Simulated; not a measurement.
# SiAs2Ta2, PBE: a self-consistent calculation at fixed positions

Program: an electronic-structure code (development build), plane waves with its own PAW datasets. The cell is a crystal's, with a point defect. It was generated, and needn't be a real material.

## Input

Lengths are in Å, energies in eV and positions fractional. Keys for the starting density, mixing and convergence are left out.

```yaml
crystal:
  lattice:
    - [3.564164, 0.090011, 0.105802]
    - [0.090011, 3.450093, 0.062839]
    - [0.237578, 0.141105, 8.098883]
  atoms:
    - { symbol: Si, position: [0.506134, 0.512842, 0.999189] }
    - { symbol: As, position: [0.501916, 0.99932, 0.597248] }
    - { symbol: As, position: [0.982527, 0.477897, 0.397261] }
    - { symbol: Ta, position: [0.524362, 0.022398, 0.24297] }
    - { symbol: Ta, position: [0.997303, 0.486739, 0.754328] }
kpoints:
  mp_grid: { grid: [5, 5, 3], shift: [0.5, 0.5, 0.0] }
magnetization:
  spin_polarized: false
scf:
  occupations: { method: fermi_dirac }
  lower_state_search: "off"
hamiltonian:
  pseudopotentials: { kind: paw }
  xc: pbe
basis:
  ecutwfc: 420
```

## Result

- Free energy: -30212.2535 eV per cell, -6042.4507 eV per atom (its zero depends on the PAW datasets)
- Energy extrapolated to zero smearing: -30212.2011 eV per cell
- Valence electrons: 60
- k-points at the start of the run: 38
- Spin: not polarised

Electrons near each atom are the smooth valence density's integral over a sphere (radii in Å: Si 1.40, As 1.40, Ta 1.40). The spheres may overlap, only waves up to 11 Å⁻¹ are summed, and the values aren't ionic charges.

| Atom | Electrons |
|---|---|
| Si 1 | 3.37 |
| As 2 | 14.18 |
| As 3 | 14.19 |
| Ta 4 | 11.07 |
| Ta 5 | 11.03 |

Long-wave Fourier components of the smooth valence density, as its integral over the cell times exp(-iG·r), in electrons:

| h k l | d, Å | Re | Im |
|---|---|---|---|
| 0 0 1 | 8.085 | -18.5 | -0.37 |
| 0 0 2 | 4.042 | -7.91 | -0.03 |
| 1 0 0 | 3.556 | -1.71 | 2.74 |
| 0 1 0 | 3.445 | -1.56 | -3.04 |
| 1 0 1 | 3.327 | 0.33 | 1.01 |
| 0 1 1 | 3.208 | -2.81 | -0.50 |
| 1 0 -1 | 3.188 | -2.69 | -2.48 |
| 0 1 -1 | 3.132 | -0.09 | 2.61 |
| 1 0 2 | 2.750 | -2.29 | 18.1 |
| 0 0 3 | 2.695 | 5.51 | 0.28 |
| 0 1 2 | 2.667 | 1.28 | -17.3 |
| 1 0 -2 | 2.597 | -0.32 | -18.4 |
| 0 1 -2 | 2.580 | -1.00 | 18.6 |
| 1 1 0 | 2.538 | -27.2 | -1.19 |

This state isn't known to be the ground state.
